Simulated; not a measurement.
# Ag4Sb4S8, r2SCAN: a self-consistent calculation at fixed positions

Program: an electronic-structure code (development build), plane waves with its own PAW datasets. The cell matches entry 9002733 of the Crystallography Open Database, at 0.990 times its volume per atom.

## Input

Lengths are in Å, energies in eV and positions fractional. Keys for the starting density, mixing and convergence are left out.

```yaml
crystal:
  lattice:
    - [0.0, 4.3937, 0.0]
    - [6.408684, -2.19685, 0.0]
    - [1.942416, 0.0, -13.028124]
  atoms:
    - { symbol: Ag, position: [0.02945, 0.0, 0.75] }
    - { symbol: Ag, position: [0.97055, 0.0, 0.25] }
    - { symbol: Ag, position: [0.5, 0.0, 0.5] }
    - { symbol: Ag, position: [0.5, 0.0, 0.0] }
    - { symbol: Sb, position: [0.22192, 0.511, 0.37338] }
    - { symbol: Sb, position: [0.71092, 0.489, 0.12662] }
    - { symbol: Sb, position: [0.77808, 0.489, 0.62662] }
    - { symbol: Sb, position: [0.28908, 0.511, 0.87338] }
    - { symbol: S, position: [0.49437, 0.28674, 0.30046] }
    - { symbol: S, position: [0.20763, 0.71326, 0.19954] }
    - { symbol: S, position: [0.50563, 0.71326, 0.69954] }
    - { symbol: S, position: [0.79237, 0.28674, 0.80046] }
    - { symbol: S, position: [0.29133, 0.22346, 0.58233] }
    - { symbol: S, position: [0.06787, 0.77654, 0.91767] }
    - { symbol: S, position: [0.70867, 0.77654, 0.41767] }
    - { symbol: S, position: [0.93213, 0.22346, 0.08233] }
kpoints:
  mp_grid: { grid: [4, 3, 2], shift: [0.5, 0.5, 0.0] }
magnetization:
  spin_polarized: false
scf:
  occupations: { method: fermi_dirac }
  lower_state_search: "off"
hamiltonian:
  pseudopotentials: { kind: paw }
  xc: r2scan
basis:
  ecutwfc: 500
```

## Result

- Free energy: -63662.9036 eV per cell, -3978.9315 eV per atom (its zero depends on the PAW datasets)
- Energy extrapolated to zero smearing: -63662.9035 eV per cell
- Valence electrons: 184
- k-points at the start of the run: 12
- Spin: not polarised

Electrons near each atom are the smooth valence density's integral over a sphere (radii in Å: Ag 1.40, Sb 1.40, S 1.32). The spheres may overlap, only waves up to 11 Å⁻¹ are summed, and the values aren't ionic charges.

| Atom | Electrons |
|---|---|
| Ag 1 | 18.03 |
| Ag 2 | 18.03 |
| Ag 3 | 18.08 |
| Ag 4 | 18.08 |
| Sb 5 | 13.01 |
| Sb 6 | 13.01 |
| Sb 7 | 13.01 |
| Sb 8 | 13.01 |
| S 9 | 5.36 |
| S 10 | 5.36 |
| S 11 | 5.36 |
| S 12 | 5.36 |
| S 13 | 5.41 |
| S 14 | 5.41 |
| S 15 | 5.41 |
| S 16 | 5.41 |

Long-wave Fourier components of the smooth valence density, as the integral over the cell of the density times exp(-iG·r), in electrons:

| h k l | d, Å | Re | Im |
|---|---|---|---|
| 0 0 2 | 6.514 | -6.96 | 0.00 |
| 0 1 0 | 6.339 | 15.9 | 0.00 |
| 0 1 2 | 4.920 | -2.50 | 0.00 |
| 0 1 -2 | 4.241 | 12.4 | 0.00 |
| 1 0 0 | 4.151 | -2.62 | 0.00 |
| 1 -1 0 | 4.151 | -2.62 | 0.00 |
| 1 0 1 | 4.012 | 7.59 | 0.00 |
| 1 -1 -1 | 4.012 | -7.59 | 0.00 |
| 1 0 -1 | 3.901 | 0.85 | 0.00 |
| 1 -1 1 | 3.901 | -0.85 | 0.00 |
| 1 0 2 | 3.580 | -17.8 | 0.00 |
| 1 -1 -2 | 3.580 | -17.8 | 0.00 |
| 1 0 -2 | 3.427 | -80.0 | 0.00 |
| 1 -1 2 | 3.427 | -80.0 | 0.00 |

This state isn't known to be the ground state.
